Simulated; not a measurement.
# Tl2Ti2P2S10, r2SCAN: a self-consistent calculation at fixed positions

Program: an electronic-structure code (development build), plane waves with its own PAW datasets. The cell is strained, with displaced atoms. It was generated, and needn't be a real material.

## Input

Lengths are in Å, energies in eV and positions fractional. Keys for the starting density, mixing and convergence are left out.

```yaml
crystal:
  lattice:
    - [6.269338, 0.014158, 0.063441]
    - [-0.222185, 7.031564, -0.003228]
    - [-1.123173, -2.564408, 8.695508]
  atoms:
    - { symbol: Tl, position: [0.27502, 0.36453, 0.556598] }
    - { symbol: Tl, position: [0.719268, 0.691387, 0.452777] }
    - { symbol: Ti, position: [0.493511, 0.232671, 0.973664] }
    - { symbol: Ti, position: [0.489851, 0.714047, 0.98941] }
    - { symbol: P, position: [0.74414, 0.103127, 0.258786] }
    - { symbol: P, position: [0.264969, 0.901484, 0.728275] }
    - { symbol: S, position: [0.377415, 0.055037, 0.191114] }
    - { symbol: S, position: [0.603865, 0.923554, 0.832249] }
    - { symbol: S, position: [0.350588, 0.566713, 0.138598] }
    - { symbol: S, position: [0.660332, 0.469078, 0.875672] }
    - { symbol: S, position: [0.829754, 0.263198, 0.154001] }
    - { symbol: S, position: [0.14464, 0.672378, 0.815489] }
    - { symbol: S, position: [0.163599, 0.190565, 0.838548] }
    - { symbol: S, position: [0.86845, 0.848633, 0.186592] }
    - { symbol: S, position: [0.810166, 0.195235, 0.502353] }
    - { symbol: S, position: [0.183018, 0.819319, 0.488573] }
kpoints:
  mp_grid: { grid: [3, 3, 2], shift: [0.0, 0.5, 0.0] }
magnetization:
  spin_polarized: false
scf:
  occupations: { method: fermi_dirac }
  lower_state_search: "off"
hamiltonian:
  pseudopotentials: { kind: paw }
  xc: r2scan
basis:
  ecutwfc: 500
```

## Result

- Free energy: -38512.6718 eV per cell, -2407.0420 eV per atom (its zero depends on the PAW datasets)
- Energy extrapolated to zero smearing: -38512.6670 eV per cell
- Valence electrons: 120
- k-points at the start of the run: 10
- Spin: not polarised

Electrons near each atom are the smooth valence density's integral over a sphere (radii in Å: Tl 1.40, Ti 1.40, P 1.39, S 1.32). The spheres may overlap, only waves up to 11 Å⁻¹ are summed, and the values aren't ionic charges.

| Atom | Electrons |
|---|---|
| Tl 1 | 11.15 |
| Tl 2 | 11.13 |
| Ti 3 | 11.00 |
| Ti 4 | 11.26 |
| P 5 | 5.94 |
| P 6 | 5.08 |
| S 7 | 5.24 |
| S 8 | 5.45 |
| S 9 | 5.34 |
| S 10 | 5.47 |
| S 11 | 5.83 |
| S 12 | 5.37 |
| S 13 | 5.42 |
| S 14 | 5.53 |
| S 15 | 5.32 |
| S 16 | 5.29 |

Long-wave Fourier components of the smooth valence density, as its integral over the cell times exp(-iG·r), in electrons:

| h k l | d, Å | Re | Im |
|---|---|---|---|
| 0 0 1 | 8.706 | 10.1 | 2.16 |
| 0 1 0 | 6.746 | -0.76 | 2.07 |
| 0 1 -1 | 6.256 | 2.24 | 2.16 |
| 1 0 0 | 6.216 | -22.8 | -1.43 |
| 1 0 -1 | 5.394 | -36.6 | 2.02 |
| 1 0 1 | 4.780 | -6.24 | -2.65 |
| 0 1 1 | 4.725 | 4.25 | -6.72 |
| 1 -1 0 | 4.724 | 7.80 | 4.45 |
| 1 1 -1 | 4.482 | 5.27 | 1.19 |
| 1 1 0 | 4.433 | -0.60 | 2.52 |
| 0 0 2 | 4.353 | 20.4 | 3.79 |
| 1 -1 1 | 4.340 | -5.97 | -1.63 |
| 0 1 -2 | 4.244 | -6.30 | -0.51 |
| 1 -1 -1 | 3.986 | -11.3 | -1.14 |

This state isn't known to be the ground state.
